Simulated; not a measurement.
# FeCd, BLYP with spin-orbit coupling: a self-consistent calculation at fixed positions

Program: an electronic-structure code (development build), plane waves with its own PAW datasets. The cell is a known structure type with other elements put in, then strained and with its atoms displaced. It was generated, and needn't be a real material.

## Input

Lengths are in Å, energies in eV and positions fractional. Keys for the starting density, mixing and convergence are left out.

```yaml
crystal:
  lattice:
    - [3.23828, 0.063632, 0.007353]
    - [0.063632, 3.327228, -0.053734]
    - [0.007353, -0.053734, 3.23653]
  atoms:
    - { symbol: Fe, position: [0.505996, 0.510573, 0.467928], spin: 4, spin_axis: [0.9998, 0.01965, 0.00227] }
    - { symbol: Cd, position: [0.945767, 0.020774, 0.009576] }
kpoints:
  mp_grid: { grid: [6, 5, 6], shift: [0.0, 0.0, 0.5] }
magnetization:
  noncollinear: true
  spin_orbit: true
scf:
  occupations: { method: fermi_dirac }
hamiltonian:
  pseudopotentials: { kind: paw_fr }
  xc: blyp
basis:
  ecutwfc: 420
```

## Result

- Free energy: -12760.1151 eV per cell, -6380.0575 eV per atom (its zero depends on the PAW datasets)
- Energy extrapolated to zero smearing: -12760.0765 eV per cell
- Valence electrons: 36
- k-points at the start of the run: 180
- Spin: spinor wavefunctions
- Total spin moment of the cell: about (2.2, 1.3, 0.6) μB

Electrons near each atom are the smooth valence density's integral over a sphere (radii in Å: Fe 1.40, Cd 1.40). The spheres may overlap, only waves up to 11 Å⁻¹ are summed, and the values aren't ionic charges. The spin moments are the program's own, under a smooth weight round each atom that overlaps its neighbours', so an atom can show some of a neighbour's spin and they needn't add up to the total.

| Atom | Electrons | Spin moment (x, y, z), μB |
|---|---|---|
| Fe 1 | 15.28 | 2.12, 1.29, 0.54 |
| Cd 2 | 18.92 | -0.02, -0.01, 0.00 |

Long-wave Fourier components of the smooth valence density, as its integral over the cell times exp(-iG·r), in electrons:

| h k l | d, Å | Re | Im |
|---|---|---|---|
| 0 1 0 | 3.324 | 2.20 | -1.08 |
| 1 0 0 | 3.236 | 1.43 | 5.20 |
| 0 0 1 | 3.235 | 2.45 | -3.25 |
| 1 1 0 | 2.365 | 20.5 | 1.30 |
| 0 1 -1 | 2.357 | 20.4 | -3.35 |
| 1 0 1 | 2.294 | 19.7 | 4.52 |
| 1 0 -1 | 2.282 | 19.0 | 1.92 |
| 0 1 1 | 2.281 | 19.8 | -0.75 |
| 1 -1 0 | 2.275 | 18.9 | 5.10 |
| 1 1 -1 | 1.927 | 0.71 | 4.79 |
| 1 1 1 | 1.892 | 0.54 | 0.50 |
| 1 -1 1 | 1.885 | 0.08 | 1.60 |
| 1 -1 -1 | 1.838 | -0.53 | 5.50 |
| 0 2 0 | 1.662 | 13.7 | -2.74 |

This state isn't known to be the ground state.
